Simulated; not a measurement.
# Lu2Al16Fe7Co, r2SCAN: a self-consistent calculation at fixed positions

Program: an electronic-structure code (development build), plane waves with its own PAW datasets. The cell is a crystal's, with a point defect. It was generated, and needn't be a real material.

## Input

Lengths are in Å, energies in eV and positions fractional. Keys for the starting density, mixing and convergence are left out.

```yaml
crystal:
  lattice:
    - [-4.207565, 4.215565, 7.431044]
    - [4.273151, -4.225457, 2.520536]
    - [4.298146, 4.245507, 2.51198]
  atoms:
    - { symbol: Lu, position: [0.996932, 0.995339, 0.000138] }
    - { symbol: Lu, position: [0.477142, 0.496711, 0.036931] }
    - { symbol: Al, position: [0.339864, 0.101093, 0.773304] }
    - { symbol: Al, position: [0.846325, 0.629709, 0.758146] }
    - { symbol: Al, position: [0.220115, 0.480218, 0.757182] }
    - { symbol: Al, position: [0.759541, 0.992551, 0.770926] }
    - { symbol: Al, position: [0.119652, 0.326316, 0.276369] }
    - { symbol: Al, position: [0.664709, 0.858816, 0.203976] }
    - { symbol: Al, position: [0.249435, 0.055019, 0.19167] }
    - { symbol: Al, position: [0.749057, 0.524782, 0.262516] }
    - { symbol: Al, position: [0.302155, 0.669585, 0.343674] }
    - { symbol: Al, position: [0.827711, 0.133959, 0.378448] }
    - { symbol: Al, position: [0.012032, 0.691805, 0.325786] }
    - { symbol: Al, position: [0.530542, 0.151198, 0.328856] }
    - { symbol: Al, position: [0.14183, 0.85408, 0.667562] }
    - { symbol: Al, position: [0.666514, 0.302261, 0.593695] }
    - { symbol: Al, position: [0.98885, 0.303319, 0.72369] }
    - { symbol: Al, position: [0.488816, 0.821418, 0.646394] }
    - { symbol: Fe, position: [0.019077, 0.026985, 0.495438] }
    - { symbol: Fe, position: [0.540257, 0.493151, 0.439895] }
    - { symbol: Fe, position: [0.21196, 0.72312, 0.969397] }
    - { symbol: Fe, position: [0.780916, 0.276542, 0.006685] }
    - { symbol: Fe, position: [0.248552, 0.252979, 0.520651] }
    - { symbol: Fe, position: [0.785841, 0.779435, 0.439325] }
    - { symbol: Co, position: [0.021641, 0.486964, 0.957701] }
    - { symbol: Fe, position: [0.52657, 0.011275, 0.967343] }
kpoints:
  mp_grid: { grid: [2, 3, 3], shift: [0.0, 0.5, 0.5] }
magnetization:
  spin_polarized: false
scf:
  occupations: { method: fermi_dirac }
  lower_state_search: "off"
hamiltonian:
  pseudopotentials: { kind: paw }
  xc: r2scan
basis:
  ecutwfc: 500
```

## Result

- Free energy: -74660.9105 eV per cell, -2871.5735 eV per atom (its zero depends on the PAW datasets)
- Energy extrapolated to zero smearing: -74660.5231 eV per cell
- Valence electrons: 227
- k-points at the start of the run: 10
- Spin: not polarised

Electrons near each atom are the smooth valence density's integral over a sphere (radii in Å: Lu 1.40, Al 1.40, Fe 1.40, Co 1.39). The spheres may overlap, only waves up to 11 Å⁻¹ are summed, and the values aren't ionic charges.

| Atom | Electrons |
|---|---|
| Lu 1 | 23.20 |
| Lu 2 | 22.89 |
| Al 3 | 2.59 |
| Al 4 | 2.38 |
| Al 5 | 3.23 |
| Al 6 | 2.70 |
| Al 7 | 2.96 |
| Al 8 | 2.70 |
| Al 9 | 2.47 |
| Al 10 | 3.56 |
| Al 11 | 2.22 |
| Al 12 | 2.82 |
| Al 13 | 2.51 |
| Al 14 | 2.45 |
| Al 15 | 2.76 |
| Al 16 | 2.68 |
| Al 17 | 3.08 |
| Al 18 | 2.22 |
| Fe 19 | 16.65 |
| Fe 20 | 16.37 |
| Fe 21 | 16.42 |
| Fe 22 | 16.25 |
| Fe 23 | 16.32 |
| Fe 24 | 16.51 |
| Co 25 | 17.74 |
| Fe 26 | 15.87 |

Long-wave Fourier components of the smooth valence density, as its integral over the cell times exp(-iG·r), in electrons:

| h k l | d, Å | Re | Im |
|---|---|---|---|
| 1 0 0 | 8.548 | 13.8 | -0.02 |
| 1 0 1 | 6.055 | 15.6 | 7.80 |
| 0 1 0 | 6.048 | -1.45 | -5.95 |
| 0 0 1 | 6.031 | 38.9 | -5.25 |
| 1 -1 0 | 5.996 | 38.3 | 3.26 |
| 0 1 1 | 4.969 | -3.36 | 9.79 |
| 1 1 1 | 4.324 | 33.7 | -2.54 |
| 1 1 0 | 4.294 | 35.3 | 7.61 |
| 2 0 1 | 4.286 | 42.4 | 0.56 |
| 2 0 0 | 4.274 | 36.8 | -8.53 |
| 1 -1 -1 | 4.269 | -59.1 | 31.3 |
| 1 0 -1 | 4.261 | -7.53 | -13.2 |
| 2 -1 0 | 4.239 | -0.34 | 2.24 |
| 1 -1 1 | 4.235 | -64.6 | -13.1 |

This state isn't known to be the ground state.
